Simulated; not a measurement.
# F2, r2SCAN: a self-consistent calculation at fixed positions

Program: an electronic-structure code (development build), plane waves with its own PAW datasets. The cell is a known structure type with other elements put in, at an estimated volume. It was generated, and needn't be a real material.

## Input

Lengths are in Å, energies in eV and positions fractional. Keys for the starting density, mixing and convergence are left out.

```yaml
crystal:
  lattice:
    - [2.60281, 0.0, 0.0]
    - [-1.301405, 2.2541, 0.0]
    - [0.0, 0.0, 4.108159]
  atoms:
    - { symbol: F, position: [0.3333, 0.6667, 0.25] }
    - { symbol: F, position: [0.6666, 0.3333, 0.75] }
kpoints:
  mp_grid: { grid: [8, 8, 5], shift: [0.0, 0.0, 0.0] }
magnetization:
  spin_polarized: false
scf:
  occupations: { method: cold, width: 0.0223 }
  lower_state_search: "off"
hamiltonian:
  pseudopotentials: { kind: paw }
  xc: r2scan
basis:
  ecutwfc: 500
```

## Result

- Free energy: -1610.9668 eV per cell, -805.4834 eV per atom (its zero depends on the PAW datasets)
- Energy extrapolated to zero smearing: -1610.9664 eV per cell
- Valence electrons: 14
- k-points at the start of the run: 63
- Spin: not polarised

Electrons near each atom are the smooth valence density's integral over a sphere (radii in Å: F 0.96). The spheres may overlap, only waves up to 11 Å⁻¹ are summed, and the values aren't ionic charges.

| Atom | Electrons |
|---|---|
| F 1 | 6.25 |
| F 2 | 6.25 |

Long-wave Fourier components of the smooth valence density, as its integral over the cell times exp(-iG·r), in electrons:

| h k l | d, Å | Re | Im |
|---|---|---|---|
| 0 1 0 | 2.254 | -4.29 | 0.00 |
| 1 0 0 | 2.254 | -4.30 | 0.00 |
| 1 -1 0 | 2.254 | -4.30 | 0.00 |
| 0 0 2 | 2.054 | -7.90 | 0.00 |
| 0 1 1 | 1.976 | 6.55 | 0.00 |
| 0 1 -1 | 1.976 | -6.55 | 0.00 |
| 1 0 1 | 1.976 | -6.55 | 0.00 |
| 1 0 -1 | 1.976 | 6.55 | 0.00 |
| 1 -1 1 | 1.976 | 6.55 | 0.00 |
| 1 -1 -1 | 1.976 | -6.55 | 0.00 |
| 0 1 2 | 1.518 | 2.65 | 0.00 |
| 0 1 -2 | 1.518 | 2.65 | 0.00 |
| 1 0 2 | 1.518 | 2.65 | 0.00 |
| 1 0 -2 | 1.518 | 2.65 | 0.00 |

This state isn't known to be the ground state.
